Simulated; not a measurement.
# Lu2Sb2O8, a composed functional: a self-consistent calculation at fixed positions

Program: an electronic-structure code (development build), plane waves with its own PAW datasets. The cell is a known structure type with other elements put in, at an estimated volume. It was generated, and needn't be a real material.

## Input

Lengths are in Å, energies in eV and positions fractional. Keys for the starting density, mixing and convergence are left out.

```yaml
crystal:
  lattice:
    - [-3.573322, 3.573322, 3.202054]
    - [3.573322, -3.573322, 3.202054]
    - [3.573322, 3.573322, -3.202054]
  atoms:
    - { symbol: Lu, position: [0.875, 0.125, 0.75] }
    - { symbol: Lu, position: [0.125, 0.875, 0.25] }
    - { symbol: Sb, position: [0.625, 0.375, 0.25] }
    - { symbol: Sb, position: [0.375, 0.625, 0.75] }
    - { symbol: O, position: [0.6322, 0.1989, 0.4333] }
    - { symbol: O, position: [0.1989, 0.2656, 0.5667] }
    - { symbol: O, position: [0.2656, 0.1989, 0.0667] }
    - { symbol: O, position: [0.1989, 0.6322, 0.9333] }
    - { symbol: O, position: [0.3678, 0.8011, 0.5667] }
    - { symbol: O, position: [0.8011, 0.3678, 0.0667] }
    - { symbol: O, position: [0.7344, 0.8011, 0.9333] }
    - { symbol: O, position: [0.8011, 0.7344, 0.4333] }
kpoints:
  mp_grid: { grid: [4, 4, 4], shift: [0.5, 0.5, 0.5] }
magnetization:
  spin_polarized: false
scf:
  occupations: { method: fermi_dirac }
  lower_state_search: "off"
hamiltonian:
  pseudopotentials: { kind: paw }
  xc: { exchange: pbe, correlation: pbe }
basis:
  ecutwfc: 420
```

## Result

- Free energy: -46975.1640 eV per cell, -3914.5970 eV per atom (its zero depends on the PAW datasets)
- Energy extrapolated to zero smearing: -46975.1640 eV per cell
- Valence electrons: 128
- k-points at the start of the run: 11
- Spin: not polarised

Electrons near each atom are the smooth valence density's integral over a sphere (radii in Å: Lu 1.40, Sb 1.40, O 0.95). The spheres may overlap, only waves up to 11 Å⁻¹ are summed, and the values aren't ionic charges.

| Atom | Electrons |
|---|---|
| Lu 1 | 22.82 |
| Lu 2 | 22.82 |
| Sb 3 | 15.71 |
| Sb 4 | 15.71 |
| O 5 | 5.89 |
| O 6 | 5.89 |
| O 7 | 5.89 |
| O 8 | 5.89 |
| O 9 | 5.89 |
| O 10 | 5.89 |
| O 11 | 5.89 |
| O 12 | 5.89 |

Long-wave Fourier components of the smooth valence density, as its integral over the cell times exp(-iG·r), in electrons:

| h k l | d, Å | Re | Im |
|---|---|---|---|
| 0 1 0 | 4.769 | 11.7 | 0.00 |
| 0 1 -1 | 4.769 | -11.7 | 0.00 |
| 1 0 0 | 4.769 | 11.7 | 0.00 |
| 1 0 -1 | 4.769 | 11.7 | 0.00 |
| 1 -1 -1 | 3.573 | 63.7 | 0.00 |
| 1 -1 1 | 3.573 | -63.7 | 0.00 |
| 0 1 1 | 2.860 | 1.15 | 0.00 |
| 1 -2 0 | 2.860 | -1.15 | 0.00 |
| 1 -2 1 | 2.860 | -1.15 | 0.00 |
| 2 -1 -1 | 2.860 | 1.15 | 0.00 |
| 0 1 -2 | 2.860 | -1.15 | 0.00 |
| 1 0 1 | 2.860 | -1.15 | 0.00 |
| 1 0 -2 | 2.860 | -1.15 | 0.00 |
| 2 -1 0 | 2.860 | -1.15 | 0.00 |

This state isn't known to be the ground state.
